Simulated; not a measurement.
# Pr2Cu2SiC, PBE: a self-consistent calculation at fixed positions

Program: an electronic-structure code (development build), plane waves with its own PAW datasets. The cell is a known structure type with other elements put in, then strained and with its atoms displaced. It was generated, and needn't be a real material.

## Input

Lengths are in Å, energies in eV and positions fractional. Keys for the starting density, mixing and convergence are left out.

```yaml
crystal:
  lattice:
    - [-1.991003, 3.136363, 4.58705]
    - [4.202708, 0.016159, 0.0873]
    - [2.015654, 3.024838, -4.500313]
  atoms:
    - { symbol: Pr, position: [0.327635, 0.779834, 0.724223] }
    - { symbol: Pr, position: [0.679308, 0.137218, 0.33952] }
    - { symbol: Cu, position: [0.806001, 0.472715, 0.76219] }
    - { symbol: Cu, position: [0.249495, 0.529373, 0.226746] }
    - { symbol: Si, position: [0.018198, 0.972543, 0.01704] }
    - { symbol: C, position: [0.516948, 0.499142, 0.535138] }
kpoints:
  mp_grid: { grid: [4, 5, 4], shift: [0.5, 0.5, 0.5] }
magnetization:
  spin_polarized: false
scf:
  occupations: { method: fermi_dirac }
  lower_state_search: "off"
hamiltonian:
  pseudopotentials: { kind: paw }
  xc: pbe
basis:
  ecutwfc: 420
```

## Result

- Free energy: -28005.2288 eV per cell, -4667.5381 eV per atom (its zero depends on the PAW datasets)
- Energy extrapolated to zero smearing: -28004.7801 eV per cell
- Valence electrons: 72
- k-points at the start of the run: 40
- Spin: not polarised

Electrons near each atom are the smooth valence density's integral over a sphere (radii in Å: Pr 1.40, Cu 1.40, Si 1.40, C 1.06). The spheres may overlap, only waves up to 11 Å⁻¹ are summed, and the values aren't ionic charges.

| Atom | Electrons |
|---|---|
| Pr 1 | 10.40 |
| Pr 2 | 10.40 |
| Cu 3 | 19.32 |
| Cu 4 | 19.09 |
| Si 5 | 3.22 |
| C 6 | 4.15 |

Long-wave Fourier components of the smooth valence density, as its integral over the cell times exp(-iG·r), in electrons:

| h k l | d, Å | Re | Im |
|---|---|---|---|
| 1 0 0 | 5.179 | -3.26 | -0.83 |
| 0 0 1 | 5.048 | -3.39 | 1.91 |
| 1 0 -1 | 4.583 | 26.8 | -8.74 |
| 0 1 0 | 3.880 | -26.3 | 2.28 |
| 1 -1 -1 | 3.759 | -25.8 | 5.11 |
| 0 1 1 | 3.481 | -7.00 | -1.25 |
| 1 -1 0 | 3.459 | -19.2 | 4.80 |
| 1 0 1 | 3.080 | -13.1 | 0.27 |
| 1 1 0 | 2.842 | 9.25 | 1.30 |
| 0 1 -1 | 2.786 | 1.09 | 4.12 |
| 2 0 -1 | 2.768 | 14.2 | -1.16 |
| 2 -1 -1 | 2.736 | -1.32 | 3.36 |
| 1 0 -2 | 2.707 | 8.14 | 2.36 |
| 1 -1 -2 | 2.707 | 13.2 | 0.62 |

This state isn't known to be the ground state.
